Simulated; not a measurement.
# Ti2Gd2Zn2, PBEsol: a self-consistent calculation at fixed positions

Program: an electronic-structure code (development build), plane waves with its own PAW datasets. The cell is a known structure type with other elements put in, at an estimated volume. It was generated, and needn't be a real material.

## Input

Lengths are in Å, energies in eV and positions fractional. Keys for the starting density, mixing and convergence are left out.

```yaml
crystal:
  lattice:
    - [3.976592, 0.0, 0.0]
    - [0.0, 3.976592, 0.0]
    - [0.0, 0.0, 7.508939]
  atoms:
    - { symbol: Ti, position: [0.75, 0.25, 0.0] }
    - { symbol: Ti, position: [0.25, 0.75, 0.0] }
    - { symbol: Gd, position: [0.25, 0.25, 0.651] }
    - { symbol: Gd, position: [0.75, 0.75, 0.349] }
    - { symbol: Zn, position: [0.25, 0.25, 0.244] }
    - { symbol: Zn, position: [0.75, 0.75, 0.756] }
kpoints:
  mp_grid: { grid: [5, 5, 3], shift: [0.0, 0.0, 0.5] }
magnetization:
  spin_polarized: false
scf:
  occupations: { method: fermi_dirac }
  lower_state_search: "off"
hamiltonian:
  pseudopotentials: { kind: paw }
  xc: pbesol
basis:
  ecutwfc: 420
```

## Result

- Free energy: -29952.1095 eV per cell, -4992.0183 eV per atom (its zero depends on the PAW datasets)
- Energy extrapolated to zero smearing: -29951.2584 eV per cell
- Valence electrons: 84
- k-points at the start of the run: 12
- Spin: not polarised

Electrons near each atom are the smooth valence density's integral over a sphere (radii in Å: Ti 1.40, Gd 1.40, Zn 1.40). The spheres may overlap, only waves up to 11 Å⁻¹ are summed, and the values aren't ionic charges.

| Atom | Electrons |
|---|---|
| Ti 1 | 10.97 |
| Ti 2 | 10.97 |
| Gd 3 | 15.93 |
| Gd 4 | 15.93 |
| Zn 5 | 11.59 |
| Zn 6 | 11.59 |

Long-wave Fourier components of the smooth valence density, as its integral over the cell times exp(-iG·r), in electrons:

| h k l | d, Å | Re | Im |
|---|---|---|---|
| 0 0 1 | 7.509 | 3.86 | 0.00 |
| 0 0 2 | 3.755 | -9.91 | 0.00 |
| 0 1 1 | 3.514 | 1.03 | 0.00 |
| 0 1 -1 | 3.514 | -1.03 | 0.00 |
| 1 0 1 | 3.514 | 1.03 | 0.00 |
| 1 0 -1 | 3.514 | -1.03 | 0.00 |
| 1 1 0 | 2.812 | -22.4 | 0.00 |
| 1 -1 0 | 2.812 | 22.4 | 0.00 |
| 0 1 2 | 2.730 | -19.4 | 0.00 |
| 0 1 -2 | 2.730 | 19.4 | 0.00 |
| 1 0 2 | 2.730 | -19.4 | 0.00 |
| 1 0 -2 | 2.730 | 19.4 | 0.00 |
| 1 1 1 | 2.633 | 23.2 | 0.00 |
| 1 1 -1 | 2.633 | 23.2 | 0.00 |

This state isn't known to be the ground state.
